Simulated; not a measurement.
# DyF2, PBE +U with spin-orbit coupling: a self-consistent calculation at fixed positions

Program: an electronic-structure code (development build), plane waves with its own PAW datasets. The cell is a known structure type with other elements put in, at an estimated volume, with no exact symmetry. It was generated, and needn't be a real material.

## Input

Lengths are in Å, energies in eV and positions fractional. Keys for the starting density, mixing and convergence are left out.

```yaml
crystal:
  lattice:
    - [0.0, 2.90038899, 2.90038899]
    - [2.90038899, 0.0, 2.90038899]
    - [2.90038899, 2.90038899, 0.0]
  atoms:
    - { symbol: Dy, position: [0.998786858, 0.010164107, 0.012982302] }
    - { symbol: F, position: [0.259980077, 0.241049326, 0.247810786] }
    - { symbol: F, position: [0.75079205, 0.748711924, 0.757122396] }
kpoints:
  mp_grid: { grid: [5, 5, 5], shift: [0.0, 0.0, 0.0] }
magnetization:
  noncollinear: true
  spin_orbit: true
scf:
  occupations: { method: fermi_dirac }
hamiltonian:
  pseudopotentials: { kind: paw_fr }
  xc: pbe
  hubbard:
    projectors: all-electron-ortho-atomic
    sites: [{ species: Dy, l: f, u_eff: 6.24 }]
basis:
  ecutwfc: 420
```

## Result

- Free energy: -12236.3195 eV per cell, -4078.7732 eV per atom (its zero depends on the PAW datasets)
- Energy extrapolated to zero smearing: -12236.3194 eV per cell
- Valence electrons: 34
- k-points at the start of the run: 63
- Spin: spinor wavefunctions, with every site's spin moment under 0.01 μB

Electrons near each atom are the smooth valence density's integral over a sphere (radii in Å: Dy 1.40, F 0.96). The spheres may overlap, only waves up to 11 Å⁻¹ are summed, and the values aren't ionic charges.

| Atom | Electrons |
|---|---|
| Dy 1 | 17.91 |
| F 2 | 6.71 |
| F 3 | 6.71 |

Eigenvalues of the Hubbard occupation matrices (spin and orbital together):

- Dy 1 4f: 0.00 0.00 0.00 0.00 1.00 1.00 1.00 1.00 1.00 1.00 1.00 1.00 1.00 1.00

Long-wave Fourier components of the smooth valence density, as its integral over the cell times exp(-iG·r), in electrons:

| h k l | d, Å | Re | Im |
|---|---|---|---|
| 0 0 1 | 3.349 | 14.1 | -1.13 |
| 0 1 0 | 3.349 | 14.1 | -0.87 |
| 1 0 0 | 3.349 | 13.5 | 0.11 |
| 1 1 1 | 3.349 | 13.4 | -1.89 |
| 0 1 1 | 2.900 | 1.57 | -2.01 |
| 1 0 1 | 2.900 | 1.67 | -0.39 |
| 1 1 0 | 2.900 | 1.67 | -0.69 |
| 0 1 -1 | 2.051 | 17.3 | 0.55 |
| 1 0 -1 | 2.051 | 17.3 | 0.66 |
| 1 1 2 | 2.051 | 17.1 | -2.25 |
| 1 -1 0 | 2.051 | 17.3 | 0.11 |
| 1 2 1 | 2.051 | 17.2 | -1.70 |
| 2 1 1 | 2.051 | 17.3 | -1.60 |
| 0 1 2 | 1.749 | 6.61 | -1.65 |

A later search on this cell and these settings reached a state 924 meV per atom lower, so the state above isn't the ground state. An open f shell has many self-consistent states, and a run often ends in a higher one.
